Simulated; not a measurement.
# ScC2, RPBE: a self-consistent calculation at fixed positions

Program: an electronic-structure code (development build), plane waves with its own PAW datasets. The cell is a known structure type with other elements put in, at an estimated volume, with no exact symmetry. It was generated, and needn't be a real material.

## Input

Lengths are in Å, energies in eV and positions fractional. Keys for the starting density, mixing and convergence are left out.

```yaml
crystal:
  lattice:
    - [-0.0111515, 3.57496883, -0.08087145]
    - [3.64044074, -0.0111515, 0.00201012]
    - [1.81296467, 1.84949607, -2.95751476]
  atoms:
    - { symbol: Sc, position: [0.002304, 0.010029, 0.981732] }
    - { symbol: C, position: [0.374365, 0.384057, 0.190898] }
    - { symbol: C, position: [0.588912, 0.584228, 0.777149] }
kpoints:
  mp_grid: { grid: [6, 6, 6], shift: [0.0, 0.5, 0.5] }
magnetization:
  spin_polarized: false
scf:
  occupations: { method: cold, width: 0.2723 }
  lower_state_search: "off"
hamiltonian:
  pseudopotentials: { kind: paw }
  xc: rpbe
basis:
  ecutwfc: 420
```

## Result

- Free energy: -2644.5446 eV per cell, -881.5149 eV per atom (its zero depends on the PAW datasets)
- Energy extrapolated to zero smearing: -2644.5418 eV per cell
- Valence electrons: 19
- k-points at the start of the run: 108
- Spin: not polarised

Electrons near each atom are the smooth valence density's integral over a sphere (radii in Å: Sc 1.40, C 1.06). The spheres may overlap, only waves up to 11 Å⁻¹ are summed, and the values aren't ionic charges.

| Atom | Electrons |
|---|---|
| Sc 1 | 9.52 |
| C 2 | 4.44 |
| C 3 | 4.44 |

Long-wave Fourier components of the smooth valence density, as its integral over the cell times exp(-iG·r), in electrons:

| h k l | d, Å | Re | Im |
|---|---|---|---|
| 1 0 1 | 3.110 | 2.56 | -0.21 |
| 0 1 0 | 3.089 | 2.49 | -0.82 |
| 0 1 1 | 3.087 | 2.69 | -0.44 |
| 1 0 0 | 2.986 | 2.60 | -0.53 |
| 0 0 1 | 2.916 | 7.05 | 0.80 |
| 1 -1 0 | 2.558 | 9.48 | 0.33 |
| 1 1 1 | 2.542 | 9.22 | 1.43 |
| 1 -1 1 | 1.955 | 4.63 | 0.73 |
| 1 1 2 | 1.947 | 4.46 | 0.85 |
| 1 -1 -1 | 1.892 | 4.27 | -0.29 |
| 1 1 0 | 1.886 | 4.32 | -0.17 |
| 0 2 1 | 1.820 | 5.50 | 0.56 |
| 2 0 1 | 1.786 | 5.26 | 0.93 |
| 1 0 2 | 1.741 | 3.56 | 0.81 |

This state isn't known to be the ground state.
